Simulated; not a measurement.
# NaF6P, BLYP: a self-consistent calculation at fixed positions

Program: an electronic-structure code (development build), plane waves with its own PAW datasets. The cell is a known structure type with other elements put in, at an estimated volume, with no exact symmetry. It was generated, and needn't be a real material.

## Input

Lengths are in Å, energies in eV and positions fractional. Keys for the starting density, mixing and convergence are left out.

```yaml
crystal:
  lattice:
    - [0.03447036, 3.74935595, 3.76499918]
    - [3.69654407, -0.0396211, 3.83909064]
    - [3.72447695, 3.85138029, -0.06755398]
  atoms:
    - { symbol: Na, position: [0.52014, 0.486503, 0.489954] }
    - { symbol: F, position: [0.805074, 0.207596, 0.180058] }
    - { symbol: F, position: [0.222046, 0.775436, 0.204874] }
    - { symbol: F, position: [0.215275, 0.802945, 0.795945] }
    - { symbol: F, position: [0.792788, 0.186525, 0.817107] }
    - { symbol: F, position: [0.185875, 0.199167, 0.805889] }
    - { symbol: F, position: [0.801355, 0.802129, 0.198056] }
    - { symbol: P, position: [0.003157, 0.990987, 0.007021] }
kpoints:
  mp_grid: { grid: [4, 4, 4], shift: [0.5, 0.5, 0.5] }
magnetization:
  spin_polarized: false
scf:
  occupations: { method: fermi_dirac }
  lower_state_search: "off"
hamiltonian:
  pseudopotentials: { kind: paw }
  xc: blyp
basis:
  ecutwfc: 420
```

## Result

- Free energy: -7116.0142 eV per cell, -889.5018 eV per atom (its zero depends on the PAW datasets)
- Energy extrapolated to zero smearing: -7116.0142 eV per cell
- Valence electrons: 56
- k-points at the start of the run: 32
- Spin: not polarised

Electrons near each atom are the smooth valence density's integral over a sphere (radii in Å: Na 1.40, F 0.96, P 1.39). The spheres may overlap, only waves up to 11 Å⁻¹ are summed, and the values aren't ionic charges.

| Atom | Electrons |
|---|---|
| Na 1 | 8.36 |
| F 2 | 7.03 |
| F 3 | 6.89 |
| F 4 | 6.99 |
| F 5 | 6.97 |
| F 6 | 6.98 |
| F 7 | 6.97 |
| P 8 | 15.10 |

Long-wave Fourier components of the smooth valence density, as its integral over the cell times exp(-iG·r), in electrons:

| h k l | d, Å | Re | Im |
|---|---|---|---|
| 0 0 1 | 4.441 | 8.14 | -0.56 |
| 0 1 0 | 4.396 | 6.28 | -0.24 |
| 1 1 1 | 4.340 | 7.68 | -0.16 |
| 1 0 0 | 4.287 | 5.79 | 0.70 |
| 1 1 0 | 3.834 | 24.1 | -0.85 |
| 1 0 1 | 3.818 | 23.4 | 1.06 |
| 0 1 1 | 3.693 | 23.6 | 1.09 |
| 0 1 -1 | 2.757 | 1.40 | -2.55 |
| 1 1 2 | 2.677 | 1.94 | 0.74 |
| 1 2 1 | 2.663 | 1.54 | 2.25 |
| 1 0 -1 | 2.657 | 1.51 | -0.22 |
| 2 1 1 | 2.656 | 0.87 | -1.66 |
| 1 -1 0 | 2.632 | 0.03 | 0.80 |
| 1 0 2 | 2.330 | -5.61 | 1.68 |

This state isn't known to be the ground state.
